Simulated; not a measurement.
# Zr3Rh3, RPBE: a self-consistent calculation at fixed positions

Program: an electronic-structure code (development build), plane waves with its own PAW datasets. The cell is a slab in vacuum. It was generated, and needn't be a real material.

## Input

Lengths are in Å, energies in eV and positions fractional. Keys for the starting density, mixing and convergence are left out.

```yaml
crystal:
  lattice:
    - [3.284923, 0.0, 0.0]
    - [0.010302, -3.345841, 0.0]
    - [0.0, 0.0, 21.243644]
  atoms:
    - { symbol: Zr, position: [0.458488, 0.497219, 0.114696] }
    - { symbol: Zr, position: [0.505232, 0.50095, 0.270444] }
    - { symbol: Zr, position: [0.541056, 0.443916, 0.425181] }
    - { symbol: Rh, position: [0.966643, 0.018694, 0.044597] }
    - { symbol: Rh, position: [0.973471, 0.977869, 0.188772] }
    - { symbol: Rh, position: [0.011648, 0.944901, 0.34731] }
kpoints:
  mp_grid: { grid: [6, 5, 1], shift: [0.5, 0.0, 0.0] }
magnetization:
  spin_polarized: false
scf:
  occupations: { method: fermi_dirac, width: 0.0103 }
  lower_state_search: "off"
hamiltonian:
  pseudopotentials: { kind: paw }
  xc: rpbe
basis:
  ecutwfc: 420
```

## Result

- Free energy: -31804.8633 eV per cell, -5300.8105 eV per atom (its zero depends on the PAW datasets)
- Energy extrapolated to zero smearing: -31804.8623 eV per cell
- Valence electrons: 87
- k-points at the start of the run: 15
- Spin: not polarised

Electrons near each atom are the smooth valence density's integral over a sphere (radii in Å: Zr 1.40, Rh 1.40). The spheres may overlap, only waves up to 11 Å⁻¹ are summed, and the values aren't ionic charges.

| Atom | Electrons |
|---|---|
| Zr 1 | 10.10 |
| Zr 2 | 10.04 |
| Zr 3 | 9.92 |
| Rh 4 | 16.11 |
| Rh 5 | 16.32 |
| Rh 6 | 16.31 |

Long-wave Fourier components of the smooth valence density, as its integral over the cell times exp(-iG·r), in electrons:

| h k l | d, Å | Re | Im |
|---|---|---|---|
| 0 0 1 | 21.244 | 9.68 | -58.8 |
| 0 0 2 | 10.622 | -6.28 | -3.91 |
| 0 0 3 | 7.081 | 7.71 | -18.6 |
| 0 0 4 | 5.311 | -8.26 | -6.11 |
| 0 0 5 | 4.249 | 7.26 | -3.90 |
| 0 0 6 | 3.541 | 2.64 | -13.7 |
| 0 1 0 | 3.346 | 14.7 | 1.93 |
| 0 1 1 | 3.305 | 13.6 | -10.2 |
| 0 1 -1 | 3.305 | 7.04 | 8.07 |
| 1 0 0 | 3.285 | 15.1 | 3.62 |
| 1 0 1 | 3.246 | 11.5 | -8.87 |
| 1 0 -1 | 3.246 | 8.30 | 10.4 |
| 0 1 2 | 3.191 | -1.91 | -8.82 |
| 0 1 -2 | 3.191 | 1.28 | -0.89 |

This state isn't known to be the ground state.
